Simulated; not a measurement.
# CdSbAu2TmSn, PBE: a self-consistent calculation at fixed positions

Program: an electronic-structure code (development build), plane waves with its own PAW datasets. The cell is a stack of two films. It was generated, and needn't be a real material.

## Input

Lengths are in Å, energies in eV and positions fractional. Keys for the starting density, mixing and convergence are left out.

```yaml
crystal:
  lattice:
    - [4.538558, 0.016312, -0.003527]
    - [2.283406, 3.956067, -0.024056]
    - [-0.006413, -0.046803, 8.115202]
  atoms:
    - { symbol: Cd, position: [0.391757, 0.811599, 0.31514] }
    - { symbol: Sb, position: [0.735467, 0.171287, 0.09419] }
    - { symbol: Au, position: [0.08435, 0.484117, 0.198391] }
    - { symbol: Au, position: [0.332983, 0.392326, 0.698349] }
    - { symbol: Tm, position: [0.712196, 0.743431, 0.843324] }
    - { symbol: Sn, position: [0.988833, 0.08535, 0.584792] }
kpoints:
  mp_grid: { grid: [5, 5, 3], shift: [0.0, 0.0, 0.5] }
magnetization:
  spin_polarized: false
scf:
  occupations: { method: fermi_dirac }
  lower_state_search: "off"
hamiltonian:
  pseudopotentials: { kind: paw }
  xc: pbe
basis:
  ecutwfc: 420
```

## Result

- Free energy: -59974.4165 eV per cell, -9995.7361 eV per atom (its zero depends on the PAW datasets)
- Energy extrapolated to zero smearing: -59974.2094 eV per cell
- Valence electrons: 110
- k-points at the start of the run: 38
- Spin: not polarised

Electrons near each atom are the smooth valence density's integral over a sphere (radii in Å: Cd 1.40, Sb 1.40, Au 1.40, Tm 1.40, Sn 1.40). The spheres may overlap, only waves up to 11 Å⁻¹ are summed, and the values aren't ionic charges.

| Atom | Electrons |
|---|---|
| Cd 1 | 18.81 |
| Sb 2 | 13.21 |
| Au 3 | 17.96 |
| Au 4 | 17.99 |
| Tm 5 | 20.97 |
| Sn 6 | 12.30 |

Long-wave Fourier components of the smooth valence density, as its integral over the cell times exp(-iG·r), in electrons:

| h k l | d, Å | Re | Im |
|---|---|---|---|
| 0 0 1 | 8.115 | 4.77 | -0.42 |
| 0 0 2 | 4.057 | -31.9 | -7.99 |
| 0 1 0 | 3.948 | -6.42 | 7.55 |
| 1 1 0 | 3.947 | -10.1 | 1.65 |
| 1 0 0 | 3.923 | -2.23 | -0.45 |
| 0 1 -1 | 3.566 | -8.92 | 4.58 |
| 1 1 -1 | 3.559 | -3.10 | 17.6 |
| 1 1 1 | 3.540 | -25.3 | 0.22 |
| 1 0 1 | 3.538 | -13.3 | 17.5 |
| 0 1 1 | 3.534 | -3.99 | 1.30 |
| 1 0 -1 | 3.526 | 12.1 | 26.9 |
| 0 1 -2 | 2.846 | 55.5 | -17.8 |
| 1 1 -2 | 2.839 | -5.03 | 14.0 |
| 1 0 2 | 2.826 | -0.20 | -3.71 |

This state isn't known to be the ground state.
